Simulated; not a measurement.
# Ba2Ti2S2P2, PBE: a self-consistent calculation at fixed positions

Program: an electronic-structure code (development build), plane waves with its own PAW datasets. The cell is a known structure type with other elements put in, at an estimated volume. It was generated, and needn't be a real material.

## Input

Lengths are in Å, energies in eV and positions fractional. Keys for the starting density, mixing and convergence are left out.

```yaml
crystal:
  lattice:
    - [4.200075, 0.0, 0.0]
    - [2.100037, -6.81342, 0.0]
    - [0.0, 0.0, -6.485261]
  atoms:
    - { symbol: Ba, position: [0.39205, 0.2159, 0.75] }
    - { symbol: Ba, position: [0.60795, 0.7841, 0.25] }
    - { symbol: Ti, position: [0.09778, 0.80444, 0.75], spin: 1, spin_axis: [0.88262, -0.01994, -0.46967] }
    - { symbol: Ti, position: [0.90222, 0.19556, 0.25], spin: 1, spin_axis: [-0.27436, 0.62007, 0.73501] }
    - { symbol: S, position: [0.69394, 0.61212, 0.75] }
    - { symbol: S, position: [0.30606, 0.38788, 0.25] }
    - { symbol: P, position: [0.0, 0.0, 0.0] }
    - { symbol: P, position: [0.0, 0.0, 0.5] }
kpoints:
  mp_grid: { grid: [5, 3, 3], shift: [0.0, 0.0, 0.0] }
magnetization:
  noncollinear: true
  spin_orbit: false
scf:
  occupations: { method: fermi_dirac }
hamiltonian:
  pseudopotentials: { kind: paw }
  xc: pbe
basis:
  ecutwfc: 420
```

## Result

- Free energy: -20221.9832 eV per cell, -2527.7479 eV per atom (its zero depends on the PAW datasets)
- Energy extrapolated to zero smearing: -20221.8959 eV per cell
- Valence electrons: 66
- k-points at the start of the run: 16
- Spin: spinor wavefunctions, with every site's spin moment under 0.01 μB

Electrons near each atom are the smooth valence density's integral over a sphere (radii in Å: Ba 1.40, Ti 1.40, S 1.32, P 1.39). The spheres may overlap, only waves up to 11 Å⁻¹ are summed, and the values aren't ionic charges.

| Atom | Electrons |
|---|---|
| Ba 1 | 7.45 |
| Ba 2 | 7.45 |
| Ti 3 | 11.53 |
| Ti 4 | 11.53 |
| S 5 | 5.34 |
| S 6 | 5.34 |
| P 7 | 5.25 |
| P 8 | 5.25 |

Long-wave Fourier components of the smooth valence density, as its integral over the cell times exp(-iG·r), in electrons:

| h k l | d, Å | Re | Im |
|---|---|---|---|
| 0 1 0 | 6.813 | 11.1 | 0.00 |
| 0 1 1 | 4.697 | -11.6 | 0.00 |
| 0 1 -1 | 4.697 | 11.6 | 0.00 |
| 1 1 0 | 4.014 | 9.59 | 0.00 |
| 1 0 0 | 4.014 | 9.59 | 0.00 |
| 1 1 1 | 3.413 | -8.44 | 0.00 |
| 1 1 -1 | 3.413 | 8.44 | 0.00 |
| 1 0 1 | 3.413 | 8.44 | 0.00 |
| 1 0 -1 | 3.413 | -8.44 | 0.00 |
| 0 2 0 | 3.407 | -14.2 | 0.00 |
| 0 0 2 | 3.243 | -24.9 | 0.00 |
| 1 2 0 | 3.084 | 8.35 | 0.00 |
| 1 -1 0 | 3.084 | 8.35 | 0.00 |
| 0 2 1 | 3.016 | -1.24 | 0.00 |

This state isn't known to be the ground state.
